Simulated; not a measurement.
# Br8Lu4, a composed functional: a self-consistent calculation at fixed positions

Program: an electronic-structure code (development build), plane waves with its own PAW datasets. The cell is a known structure type with other elements put in, then strained and with its atoms displaced. It was generated, and needn't be a real material.

## Input

Lengths are in Å, energies in eV and positions fractional. Keys for the starting density, mixing and convergence are left out.

```yaml
crystal:
  lattice:
    - [7.953634, -0.058064, 0.147094]
    - [-0.034771, 4.773176, -0.103464]
    - [0.176296, -0.207074, 9.46685]
  atoms:
    - { symbol: Br, position: [0.01711, 0.229439, 0.842803] }
    - { symbol: Br, position: [0.46625, 0.771778, 0.340011] }
    - { symbol: Br, position: [0.523272, 0.227288, 0.650589] }
    - { symbol: Br, position: [0.967044, 0.782307, 0.146316] }
    - { symbol: Lu, position: [0.281382, 0.246885, 0.104583] }
    - { symbol: Lu, position: [0.240278, 0.772906, 0.61151] }
    - { symbol: Lu, position: [0.762582, 0.283331, 0.412083] }
    - { symbol: Lu, position: [0.718905, 0.702425, 0.89] }
    - { symbol: Br, position: [0.140297, 0.238324, 0.429887] }
    - { symbol: Br, position: [0.357181, 0.737734, 0.923155] }
    - { symbol: Br, position: [0.659592, 0.259967, 0.072649] }
    - { symbol: Br, position: [0.878899, 0.735388, 0.615037] }
kpoints:
  mp_grid: { grid: [3, 4, 2], shift: [0.0, 0.0, 0.5] }
magnetization:
  spin_polarized: false
scf:
  occupations: { method: gaussian, width: 0.1959 }
  lower_state_search: "off"
hamiltonian:
  pseudopotentials: { kind: paw }
  xc:
    exchange: { pbe: { weight: 1.0, kappa: 0.625, mu: 0.2437 } }
    correlation: pbesol
basis:
  ecutwfc: 420
```

## Result

- Free energy: -81485.1544 eV per cell, -6790.4295 eV per atom (its zero depends on the PAW datasets)
- Energy extrapolated to zero smearing: -81485.0226 eV per cell
- Valence electrons: 156
- k-points at the start of the run: 12
- Spin: not polarised

Electrons near each atom are the smooth valence density's integral over a sphere (radii in Å: Br 1.40, Lu 1.40). The spheres may overlap, only waves up to 11 Å⁻¹ are summed, and the values aren't ionic charges.

| Atom | Electrons |
|---|---|
| Br 1 | 6.03 |
| Br 2 | 6.02 |
| Br 3 | 6.06 |
| Br 4 | 6.02 |
| Lu 5 | 22.62 |
| Lu 6 | 22.65 |
| Lu 7 | 22.62 |
| Lu 8 | 22.69 |
| Br 9 | 6.08 |
| Br 10 | 6.11 |
| Br 11 | 6.10 |
| Br 12 | 6.13 |

Long-wave Fourier components of the smooth valence density, as its integral over the cell times exp(-iG·r), in electrons:

| h k l | d, Å | Re | Im |
|---|---|---|---|
| 0 0 1 | 9.455 | -0.20 | 5.14 |
| 1 0 0 | 7.949 | -4.48 | 0.08 |
| 1 0 1 | 6.197 | -10.5 | 0.77 |
| 1 0 -1 | 5.978 | -6.81 | -1.60 |
| 0 1 0 | 4.769 | -4.81 | -0.67 |
| 0 0 2 | 4.728 | 24.6 | -2.94 |
| 0 1 -1 | 4.334 | 38.5 | 2.15 |
| 0 1 1 | 4.186 | -44.7 | 0.79 |
| 1 0 2 | 4.130 | -62.2 | 1.80 |
| 1 -1 0 | 4.114 | -0.35 | -13.3 |
| 1 1 0 | 4.066 | 3.13 | -13.6 |
| 1 0 -2 | 3.999 | 59.2 | 4.00 |
| 2 0 0 | 3.974 | -62.0 | 2.45 |
| 1 -1 1 | 3.853 | 53.6 | -0.38 |

This state isn't known to be the ground state.
